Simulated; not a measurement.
# LuGe3, r2SCAN: a self-consistent calculation at fixed positions

Program: an electronic-structure code (development build), plane waves with its own PAW datasets. The cell is a known structure type with other elements put in, at an estimated volume. It was generated, and needn't be a real material.

## Input

Lengths are in Å, energies in eV and positions fractional. Keys for the starting density, mixing and convergence are left out.

```yaml
crystal:
  lattice:
    - [4.168615, 0.0, 0.0]
    - [0.0, 4.168615, 0.0]
    - [0.0, 0.0, 4.168615]
  atoms:
    - { symbol: Lu, position: [0.0, 0.0, 0.0] }
    - { symbol: Ge, position: [0.0, 0.5, 0.5] }
    - { symbol: Ge, position: [0.5, 0.0, 0.5] }
    - { symbol: Ge, position: [0.5, 0.5, 0.0] }
kpoints:
  mp_grid: { grid: [4, 4, 4], shift: [0.0, 0.0, 0.0] }
magnetization:
  spin_polarized: false
scf:
  occupations: { method: fermi_dirac, width: 0.0701 }
  lower_state_search: "off"
hamiltonian:
  pseudopotentials: { kind: paw }
  xc: r2scan
basis:
  ecutwfc: 500
```

## Result

- Free energy: -27653.3811 eV per cell, -6913.3453 eV per atom (its zero depends on the PAW datasets)
- Energy extrapolated to zero smearing: -27653.3623 eV per cell
- Valence electrons: 67
- k-points at the start of the run: 10
- Spin: not polarised

Electrons near each atom are the smooth valence density's integral over a sphere (radii in Å: Lu 1.40, Ge 1.40). The spheres may overlap, only waves up to 11 Å⁻¹ are summed, and the values aren't ionic charges.

| Atom | Electrons |
|---|---|
| Lu 1 | 23.00 |
| Ge 2 | 12.97 |
| Ge 3 | 12.97 |
| Ge 4 | 12.97 |

Long-wave Fourier components of the smooth valence density, as the integral over the cell of the density times exp(-iG·r), in electrons:

| h k l | d, Å | Re | Im |
|---|---|---|---|
| 0 0 1 | 4.169 | 8.82 | 0.00 |
| 0 1 0 | 4.169 | 8.82 | 0.00 |
| 1 0 0 | 4.169 | 8.82 | 0.00 |
| 0 1 1 | 2.948 | 7.36 | 0.00 |
| 0 1 -1 | 2.948 | 7.36 | 0.00 |
| 1 0 1 | 2.948 | 7.36 | 0.00 |
| 1 0 -1 | 2.948 | 7.36 | 0.00 |
| 1 1 0 | 2.948 | 7.36 | 0.00 |
| 1 -1 0 | 2.948 | 7.36 | 0.00 |
| 1 1 1 | 2.407 | 39.9 | 0.00 |
| 1 1 -1 | 2.407 | 39.9 | 0.00 |
| 1 -1 1 | 2.407 | 39.9 | 0.00 |
| 1 -1 -1 | 2.407 | 39.9 | 0.00 |
| 0 0 2 | 2.084 | 35.6 | 0.00 |

This state isn't known to be the ground state.
